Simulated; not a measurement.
# BC2SH7, r2SCAN: a self-consistent calculation at fixed positions

Program: an electronic-structure code (development build), plane waves with its own PAW datasets. The system is an isolated atom, molecule or cluster in a periodic box.

## Input

Lengths are in Å, energies in eV and positions fractional. Keys for the starting density, mixing and convergence are left out.

```yaml
crystal:
  lattice:
    - [12.910224, 0.0, 0.0]
    - [0.0, 11.86402, 0.0]
    - [0.0, 0.0, 10.882451]
  atoms:
    - { symbol: B, position: [0.386742103, 0.501458627, 0.515244986] }
    - { symbol: C, position: [0.475515352, 0.413841919, 0.470861641] }
    - { symbol: S, position: [0.560497505, 0.493278241, 0.38091322] }
    - { symbol: C, position: [0.611954975, 0.593805822, 0.497675309] }
    - { symbol: H, position: [0.376660417, 0.529576407, 0.61908678] }
    - { symbol: H, position: [0.32108425, 0.532680809, 0.450089382] }
    - { symbol: H, position: [0.439573558, 0.349398379, 0.423867506] }
    - { symbol: H, position: [0.510091362, 0.393578747, 0.552033817] }
    - { symbol: H, position: [0.630158205, 0.547030531, 0.569905797] }
    - { symbol: H, position: [0.556091039, 0.650601621, 0.519054979] }
    - { symbol: H, position: [0.67891575, 0.629028256, 0.458379495] }
kpoints:
  mp_grid: { grid: [1, 1, 1], shift: [0.0, 0.0, 0.0] }
magnetization:
  spin_polarized: false
scf:
  occupations: { method: fermi_dirac }
  lower_state_search: "off"
hamiltonian:
  pseudopotentials: { kind: paw }
  xc: r2scan
basis:
  ecutwfc: 500
```

## Result

- Free energy: -1676.6601 eV per cell, -152.4236 eV per atom (its zero depends on the PAW datasets)
- Energy extrapolated to zero smearing: -1676.6601 eV per cell
- Valence electrons: 24
- k-points at the start of the run: 1
- Spin: not polarised

Electrons near each atom are the smooth valence density's integral over a sphere (radii in Å: B 1.15, C 1.06, S 1.32, H 0.66). The spheres may overlap, only waves up to 11 Å⁻¹ are summed, and the values aren't ionic charges.

| Atom | Electrons |
|---|---|
| B 1 | 3.27 |
| C 2 | 4.69 |
| S 3 | 5.72 |
| C 4 | 4.70 |
| H 5 | 0.81 |
| H 6 | 0.83 |
| H 7 | 0.94 |
| H 8 | 0.98 |
| H 9 | 1.02 |
| H 10 | 0.98 |
| H 11 | 0.92 |

Long-wave Fourier components of the smooth valence density, as its integral over the cell times exp(-iG·r), in electrons:

| h k l | d, Å | Re | Im |
|---|---|---|---|
| 1 0 0 | 12.910 | -19.3 | 2.20 |
| 0 1 0 | 11.864 | -20.5 | 0.71 |
| 0 0 1 | 10.883 | -20.6 | -3.93 |
| 1 1 0 | 8.736 | 14.0 | -1.13 |
| 1 -1 0 | 8.736 | 18.9 | -1.89 |
| 1 0 1 | 8.321 | 17.9 | 1.75 |
| 1 0 -1 | 8.321 | 15.1 | -5.24 |
| 0 1 1 | 8.020 | 16.7 | 2.74 |
| 0 1 -1 | 8.020 | 18.2 | -4.26 |
| 1 1 1 | 6.812 | -12.2 | -2.14 |
| 1 1 -1 | 6.812 | -10.9 | 3.79 |
| 1 -1 1 | 6.812 | -18.3 | -1.94 |
| 1 -1 -1 | 6.812 | -14.2 | 4.68 |
| 2 0 0 | 6.455 | 9.01 | -3.48 |

This state isn't known to be the ground state.
